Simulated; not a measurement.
# Li3BrO, a composed functional: a self-consistent calculation at fixed positions

Program: an electronic-structure code (development build), plane waves with its own PAW datasets. The cell is strained, with displaced atoms. It was generated, and needn't be a real material.

## Input

Lengths are in Å, energies in eV and positions fractional. Keys for the starting density, mixing and convergence are left out.

```yaml
crystal:
  lattice:
    - [4.030112, -0.049064, -0.039098]
    - [-0.049064, 4.126423, 0.007169]
    - [-0.039098, 0.007169, 4.037079]
  atoms:
    - { symbol: Li, position: [0.557886, 0.003436, 0.050642] }
    - { symbol: Li, position: [0.049742, 0.473366, 0.972499] }
    - { symbol: Li, position: [0.987017, 0.983055, 0.490263] }
    - { symbol: Br, position: [0.484641, 0.506838, 0.49739] }
    - { symbol: O, position: [0.002899, 0.979419, 0.040144] }
kpoints:
  mp_grid: { grid: [5, 4, 5], shift: [0.0, 0.5, 0.0] }
magnetization:
  spin_polarized: false
scf:
  occupations: { method: fermi_dirac }
  lower_state_search: "off"
hamiltonian:
  pseudopotentials: { kind: paw }
  xc: { exchange: r2scan, correlation: pbe }
basis:
  ecutwfc: 500
```

## Result

- Free energy: -3982.8761 eV per cell, -796.5752 eV per atom (its zero depends on the PAW datasets)
- Energy extrapolated to zero smearing: -3982.8761 eV per cell
- Valence electrons: 22
- k-points at the start of the run: 50
- Spin: not polarised

Electrons near each atom are the smooth valence density's integral over a sphere (radii in Å: Li 1.40, Br 1.40, O 0.95). The spheres may overlap, only waves up to 11 Å⁻¹ are summed, and the values aren't ionic charges.

| Atom | Electrons |
|---|---|
| Li 1 | 3.27 |
| Li 2 | 2.89 |
| Li 3 | 3.21 |
| Br 4 | 6.20 |
| O 5 | 5.71 |

Long-wave Fourier components of the smooth valence density, as its integral over the cell times exp(-iG·r), in electrons:

| h k l | d, Å | Re | Im |
|---|---|---|---|
| 0 1 0 | 4.125 | 3.18 | 0.73 |
| 0 0 1 | 4.037 | 2.93 | -1.88 |
| 1 0 0 | 4.029 | 3.29 | -0.24 |
| 1 -1 0 | 2.918 | 5.80 | 1.14 |
| 0 1 1 | 2.890 | 5.46 | -2.17 |
| 0 1 -1 | 2.881 | 5.04 | 2.01 |
| 1 0 -1 | 2.879 | 5.09 | 0.49 |
| 1 1 0 | 2.848 | 5.43 | 1.93 |
| 1 0 1 | 2.824 | 5.50 | -0.28 |
| 1 -1 -1 | 2.383 | -2.45 | 1.41 |
| 1 -1 1 | 2.346 | -2.58 | -0.23 |
| 1 1 -1 | 2.340 | -2.86 | 1.69 |
| 1 1 1 | 2.315 | -2.28 | -0.01 |
| 0 2 0 | 2.063 | 8.36 | 1.48 |

This state isn't known to be the ground state.
